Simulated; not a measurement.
# Hg4In4, r2SCAN: a self-consistent calculation at fixed positions

Program: an electronic-structure code (development build), plane waves with its own PAW datasets. The cell is a crystal's, with a point defect. It was generated, and needn't be a real material.

## Input

Lengths are in Å, energies in eV and positions fractional. Keys for the starting density, mixing and convergence are left out.

```yaml
crystal:
  lattice:
    - [4.985003, 0.990179, 4.243987]
    - [-1.639104, 5.169735, -4.322941]
    - [-1.739434, 1.009023, 4.334489]
  atoms:
    - { symbol: Hg, position: [0.25983, 0.241006, 0.530832] }
    - { symbol: In, position: [0.22179, 0.730938, 0.98458] }
    - { symbol: In, position: [0.815261, 0.29895, 0.920696] }
    - { symbol: In, position: [0.693702, 0.714922, 0.504037] }
    - { symbol: Hg, position: [0.936082, 0.978081, 0.080068] }
    - { symbol: In, position: [0.992872, 0.479224, 0.560712] }
    - { symbol: Hg, position: [0.439013, 0.950214, 0.498938] }
    - { symbol: Hg, position: [0.478684, 0.517849, 0.957336] }
kpoints:
  mp_grid: { grid: [3, 3, 4], shift: [0.5, 0.5, 0.5] }
magnetization:
  spin_polarized: false
scf:
  occupations: { method: fermi_dirac, width: 0.0781 }
  lower_state_search: "off"
hamiltonian:
  pseudopotentials: { kind: paw }
  xc: r2scan
basis:
  ecutwfc: 500
```

## Result

- Free energy: -77753.1896 eV per cell, -9719.1487 eV per atom (its zero depends on the PAW datasets)
- Energy extrapolated to zero smearing: -77753.1509 eV per cell
- Valence electrons: 132
- k-points at the start of the run: 18
- Spin: not polarised

Electrons near each atom are the smooth valence density's integral over a sphere (radii in Å: Hg 1.40, In 1.40). The spheres may overlap, only waves up to 11 Å⁻¹ are summed, and the values aren't ionic charges.

| Atom | Electrons |
|---|---|
| Hg 1 | 18.73 |
| In 2 | 11.65 |
| In 3 | 11.84 |
| In 4 | 11.58 |
| Hg 5 | 18.66 |
| In 6 | 11.96 |
| Hg 7 | 18.71 |
| Hg 8 | 18.82 |

Long-wave Fourier components of the smooth valence density, as the integral over the cell of the density times exp(-iG·r), in electrons:

| h k l | d, Å | Re | Im |
|---|---|---|---|
| 0 1 0 | 6.016 | -0.38 | 2.03 |
| 1 0 0 | 5.708 | -4.98 | -9.35 |
| 1 -1 0 | 5.346 | 11.6 | 8.15 |
| 0 0 1 | 4.407 | -2.76 | 9.02 |
| 1 -1 1 | 4.316 | 10.1 | -0.63 |
| 0 1 -1 | 3.945 | -16.5 | 23.0 |
| 1 0 1 | 3.945 | 14.8 | 7.47 |
| 1 1 0 | 3.499 | 0.27 | -10.7 |
| 0 1 1 | 3.262 | -2.36 | -7.81 |
| 1 -2 0 | 3.252 | -0.51 | 3.71 |
| 1 -2 1 | 3.188 | 8.84 | -13.6 |
| 1 0 -1 | 3.160 | 8.16 | 16.1 |
| 2 -1 0 | 3.105 | -9.58 | 4.11 |
| 2 -1 1 | 3.093 | 3.51 | -9.95 |

This state isn't known to be the ground state.
